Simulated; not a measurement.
# NaSn2As2, LDA: a self-consistent calculation at fixed positions

Program: an electronic-structure code (development build), plane waves with its own PAW datasets. The cell is strained, with displaced atoms. It was generated, and needn't be a real material.

## Input

Lengths are in Å, energies in eV and positions fractional. Keys for the starting density, mixing and convergence are left out.

```yaml
crystal:
  lattice:
    - [4.003666, 0.022625, -0.000401]
    - [-1.98224, 3.476928, 0.010562]
    - [-1.996223, 1.178888, 9.247826]
  atoms:
    - { symbol: Na, position: [0.011629, 0.060612, 0.994504] }
    - { symbol: Sn, position: [0.239731, 0.841679, 0.625963] }
    - { symbol: Sn, position: [0.739488, 0.280949, 0.382737] }
    - { symbol: As, position: [0.447929, 0.597502, 0.212197] }
    - { symbol: As, position: [0.601831, 0.419073, 0.749908] }
kpoints:
  mp_grid: { grid: [5, 5, 2], shift: [0.0, 0.0, 0.5] }
magnetization:
  spin_polarized: false
scf:
  occupations: { method: cold, width: 0.0117 }
  lower_state_search: "off"
hamiltonian:
  pseudopotentials: { kind: paw }
  xc: lda
basis:
  ecutwfc: 420
```

## Result

- Free energy: -22772.9381 eV per cell, -4554.5876 eV per atom (its zero depends on the PAW datasets)
- Energy extrapolated to zero smearing: -22772.9380 eV per cell
- Valence electrons: 67
- k-points at the start of the run: 25
- Spin: not polarised

Electrons near each atom are the smooth valence density's integral over a sphere (radii in Å: Na 1.40, Sn 1.40, As 1.40). The spheres may overlap, only waves up to 11 Å⁻¹ are summed, and the values aren't ionic charges.

| Atom | Electrons |
|---|---|
| Na 1 | 8.24 |
| Sn 2 | 12.38 |
| Sn 3 | 12.32 |
| As 4 | 14.11 |
| As 5 | 14.19 |

Long-wave Fourier components of the smooth valence density, as the integral over the cell of the density times exp(-iG·r), in electrons:

| h k l | d, Å | Re | Im |
|---|---|---|---|
| 0 0 1 | 9.244 | -6.90 | 1.16 |
| 0 0 2 | 4.622 | -15.0 | -5.26 |
| 1 0 0 | 3.463 | -12.3 | 2.53 |
| 0 1 0 | 3.458 | -8.94 | -2.95 |
| 1 -1 -1 | 3.430 | -1.07 | 10.6 |
| 0 1 1 | 3.387 | 2.41 | 4.04 |
| 1 0 -1 | 3.382 | 2.04 | -3.94 |
| 1 -1 0 | 3.350 | 1.69 | -6.59 |
| 1 0 1 | 3.120 | 6.61 | 0.61 |
| 0 1 -1 | 3.108 | 1.83 | -3.67 |
| 1 -1 -2 | 3.097 | -4.78 | 7.58 |
| 0 0 3 | 3.081 | 10.8 | -2.66 |
| 0 1 2 | 2.961 | 39.3 | -5.29 |
| 1 0 -2 | 2.950 | 40.3 | -6.43 |

This state isn't known to be the ground state.
